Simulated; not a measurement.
# AgO2Ni, PBE0: a self-consistent calculation at fixed positions

Program: an electronic-structure code (development build), plane waves with its own PAW datasets. The cell is a known structure type with other elements put in, then strained and with its atoms displaced. It was generated, and needn't be a real material.

## Input

Lengths are in Å, energies in eV and positions fractional. Keys for the starting density, mixing and convergence are left out.

```yaml
crystal:
  lattice:
    - [2.991373, -0.014873, 0.105339]
    - [-1.508567, 2.650816, -0.074138]
    - [-1.285195, 0.838013, 6.093998]
  atoms:
    - { symbol: Ag, position: [0.97937, 0.956115, 0.995877] }
    - { symbol: O, position: [0.048808, 0.90175, 0.340067] }
    - { symbol: O, position: [0.876377, 0.054734, 0.666016] }
    - { symbol: Ni, position: [0.452005, 0.525229, 0.489055], spin: 2.0 }
kpoints:
  mp_grid: { grid: [7, 7, 3], shift: [0, 0, 0] }
magnetization:
  spin_polarized: true
scf:
  occupations: { method: fermi_dirac }
hamiltonian:
  pseudopotentials: { kind: paw }
  xc: pbe0
basis:
  ecutwfc: 420
```

## Result

- Free energy: -14563.1007 eV per cell, -3640.7752 eV per atom (its zero depends on the PAW datasets)
- Energy extrapolated to zero smearing: -14563.1007 eV per cell
- Valence electrons: 49
- k-points at the start of the run: 74
- Spin: collinear
- Total spin moment of the cell: about 1.0 μB

Electrons near each atom are the smooth valence density's integral over a sphere (radii in Å: Ag 1.40, O 0.95, Ni 1.38). The spheres may overlap, only waves up to 11 Å⁻¹ are summed, and the values aren't ionic charges. The spin moments are the program's own, from other spheres that don't overlap.

| Atom | Electrons | Spin moment, μB |
|---|---|---|
| Ag 1 | 18.15 | -0.02 |
| O 2 | 5.69 | 0.02 |
| O 3 | 5.67 | -0.06 |
| Ni 4 | 18.10 | 1.01 |

Long-wave Fourier components of the smooth valence density, as its integral over the cell times exp(-iG·r), in electrons:

| h k l | d, Å | Re | Im |
|---|---|---|---|
| 0 0 1 | 6.142 | -5.34 | -0.56 |
| 0 0 2 | 3.071 | 22.1 | 2.66 |
| 0 1 0 | 2.622 | 5.66 | 6.05 |
| 1 0 0 | 2.583 | 5.88 | -0.65 |
| 1 -1 -1 | 2.560 | 3.10 | -6.15 |
| 1 -1 0 | 2.558 | 26.1 | 4.25 |
| 0 1 1 | 2.530 | 22.2 | 2.10 |
| 1 0 -1 | 2.459 | 22.3 | 3.90 |
| 1 0 1 | 2.310 | 14.5 | 4.40 |
| 0 1 -1 | 2.308 | 15.0 | -1.10 |
| 1 -1 -2 | 2.206 | 13.3 | 0.78 |
| 1 -1 1 | 2.203 | -6.91 | -7.35 |
| 0 1 2 | 2.132 | -7.61 | 2.65 |
| 1 0 -2 | 2.068 | -6.94 | -2.51 |

This state isn't known to be the ground state.
